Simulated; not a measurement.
# CdF2Se3Y3, r2SCAN: a self-consistent calculation at fixed positions

Program: an electronic-structure code (development build), plane waves with its own PAW datasets. The cell is a stack of two films. It was generated, and needn't be a real material.

## Input

Lengths are in Å, energies in eV and positions fractional. Keys for the starting density, mixing and convergence are left out.

```yaml
crystal:
  lattice:
    - [4.178412, 0.137231, -0.055723]
    - [2.208052, 3.455884, -0.019044]
    - [-0.195074, 0.035642, 13.131183]
  atoms:
    - { symbol: Cd, position: [0.80676, 0.368697, 0.104719] }
    - { symbol: F, position: [0.128095, 0.662041, 0.158801] }
    - { symbol: F, position: [0.416444, 0.096397, 0.050012] }
    - { symbol: Se, position: [0.936162, 0.645956, 0.413822] }
    - { symbol: Se, position: [0.185066, 0.032803, 0.691673] }
    - { symbol: Se, position: [0.570576, 0.325953, 0.931441] }
    - { symbol: "Y", position: [0.17018, 0.980395, 0.292464] }
    - { symbol: "Y", position: [0.400238, 0.416686, 0.548384] }
    - { symbol: "Y", position: [0.837415, 0.668486, 0.800545] }
kpoints:
  mp_grid: { grid: [5, 5, 2], shift: [0.0, 0.5, 0.5] }
magnetization:
  spin_polarized: false
scf:
  occupations: { method: fermi_dirac }
  lower_state_search: "off"
hamiltonian:
  pseudopotentials: { kind: paw }
  xc: r2scan
basis:
  ecutwfc: 500
```

## Result

- Free energy: -37909.5032 eV per cell, -4212.1670 eV per atom (its zero depends on the PAW datasets)
- Energy extrapolated to zero smearing: -37909.4304 eV per cell
- Valence electrons: 115
- k-points at the start of the run: 25
- Spin: not polarised

Electrons near each atom are the smooth valence density's integral over a sphere (radii in Å: Cd 1.40, F 0.96, Se 1.40, Y 1.40). The spheres may overlap, only waves up to 11 Å⁻¹ are summed, and the values aren't ionic charges.

| Atom | Electrons |
|---|---|
| Cd 1 | 18.72 |
| F 2 | 6.72 |
| F 3 | 6.73 |
| Se 4 | 15.43 |
| Se 5 | 15.34 |
| Se 6 | 15.23 |
| Y 7 | 8.94 |
| Y 8 | 9.04 |
| Y 9 | 8.97 |

Long-wave Fourier components of the smooth valence density, as its integral over the cell times exp(-iG·r), in electrons:

| h k l | d, Å | Re | Im |
|---|---|---|---|
| 0 0 1 | 13.127 | 11.6 | -3.82 |
| 0 0 2 | 6.564 | 5.17 | -8.44 |
| 0 0 3 | 4.376 | 1.91 | -20.7 |
| 1 1 0 | 3.662 | 3.99 | -4.90 |
| 1 1 -1 | 3.547 | 11.0 | -4.68 |
| 1 1 1 | 3.508 | 13.2 | -5.68 |
| 1 0 0 | 3.446 | 10.2 | 1.72 |
| 0 1 0 | 3.381 | -11.4 | -9.51 |
| 1 0 -1 | 3.356 | -19.9 | 28.3 |
| 1 0 1 | 3.311 | -8.79 | 4.63 |
| 0 0 4 | 3.282 | -15.1 | 8.54 |
| 0 1 1 | 3.280 | -0.50 | -11.6 |
| 0 1 -1 | 3.269 | -9.87 | -30.2 |
| 1 1 -2 | 3.228 | 18.9 | 28.9 |

This state isn't known to be the ground state.
